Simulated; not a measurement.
# Ga3Rb3Cs3, a composed functional: a self-consistent calculation at fixed positions

Program: an electronic-structure code (development build), plane waves with its own PAW datasets. The cell is a known structure type with other elements put in, at an estimated volume. It was generated, and needn't be a real material.

## Input

Lengths are in Å, energies in eV and positions fractional. Keys for the starting density, mixing and convergence are left out.

```yaml
crystal:
  lattice:
    - [9.055386, 0.0, 0.0]
    - [-4.527693, 7.8422, 0.0]
    - [0.0, 0.0, 5.474685]
  atoms:
    - { symbol: Ga, position: [0.3333, 0.6667, 0.5] }
    - { symbol: Ga, position: [0.6667, 0.3333, 0.5] }
    - { symbol: Ga, position: [0.0, 0.0, 0.0] }
    - { symbol: Rb, position: [0.2415, 0.0, 0.5] }
    - { symbol: Rb, position: [0.7585, 0.7585, 0.5] }
    - { symbol: Rb, position: [0.0, 0.2415, 0.5] }
    - { symbol: Cs, position: [0.57829, 0.0, 0.0] }
    - { symbol: Cs, position: [0.42171, 0.42171, 0.0] }
    - { symbol: Cs, position: [0.0, 0.57829, 0.0] }
kpoints:
  mp_grid: { grid: [3, 3, 4], shift: [0.0, 0.0, 0.0] }
magnetization:
  spin_polarized: false
scf:
  occupations: { method: fermi_dirac }
  lower_state_search: "off"
hamiltonian:
  pseudopotentials: { kind: paw }
  xc:
    exchange: { pbe: { weight: 1.0, kappa: 0.545, mu: 0.2666 } }
    correlation: lyp
basis:
  ecutwfc: 420
```

## Result

- Free energy: -38343.0384 eV per cell, -4260.3376 eV per atom (its zero depends on the PAW datasets)
- Energy extrapolated to zero smearing: -38342.8220 eV per cell
- Valence electrons: 93
- k-points at the start of the run: 12
- Spin: not polarised

Electrons near each atom are the smooth valence density's integral over a sphere (radii in Å: Ga 1.40, Rb 1.40, Cs 1.40). The spheres may overlap, only waves up to 11 Å⁻¹ are summed, and the values aren't ionic charges.

| Atom | Electrons |
|---|---|
| Ga 1 | 11.74 |
| Ga 2 | 11.74 |
| Ga 3 | 11.80 |
| Rb 4 | 7.46 |
| Rb 5 | 7.46 |
| Rb 6 | 7.46 |
| Cs 7 | 6.66 |
| Cs 8 | 6.66 |
| Cs 9 | 6.66 |

Long-wave Fourier components of the smooth valence density, as its integral over the cell times exp(-iG·r), in electrons:

| h k l | d, Å | Re | Im |
|---|---|---|---|
| 0 1 0 | 7.842 | 2.96 | 0.00 |
| 1 0 0 | 7.842 | 2.96 | 0.00 |
| 1 -1 0 | 7.842 | 2.94 | 0.00 |
| 0 0 1 | 5.475 | -13.3 | 0.00 |
| 1 1 0 | 4.528 | 21.0 | -2.07 |
| 2 -1 0 | 4.528 | 21.0 | 2.07 |
| 1 -2 0 | 4.528 | 21.0 | -2.07 |
| 0 1 1 | 4.489 | 11.1 | 0.00 |
| 0 1 -1 | 4.489 | 11.1 | 0.00 |
| 1 0 1 | 4.489 | 11.1 | 0.00 |
| 1 0 -1 | 4.489 | 11.1 | 0.00 |
| 1 -1 1 | 4.489 | 11.1 | 0.00 |
| 1 -1 -1 | 4.489 | 11.1 | 0.00 |
| 0 2 0 | 3.921 | 4.23 | 0.00 |

This state isn't known to be the ground state.
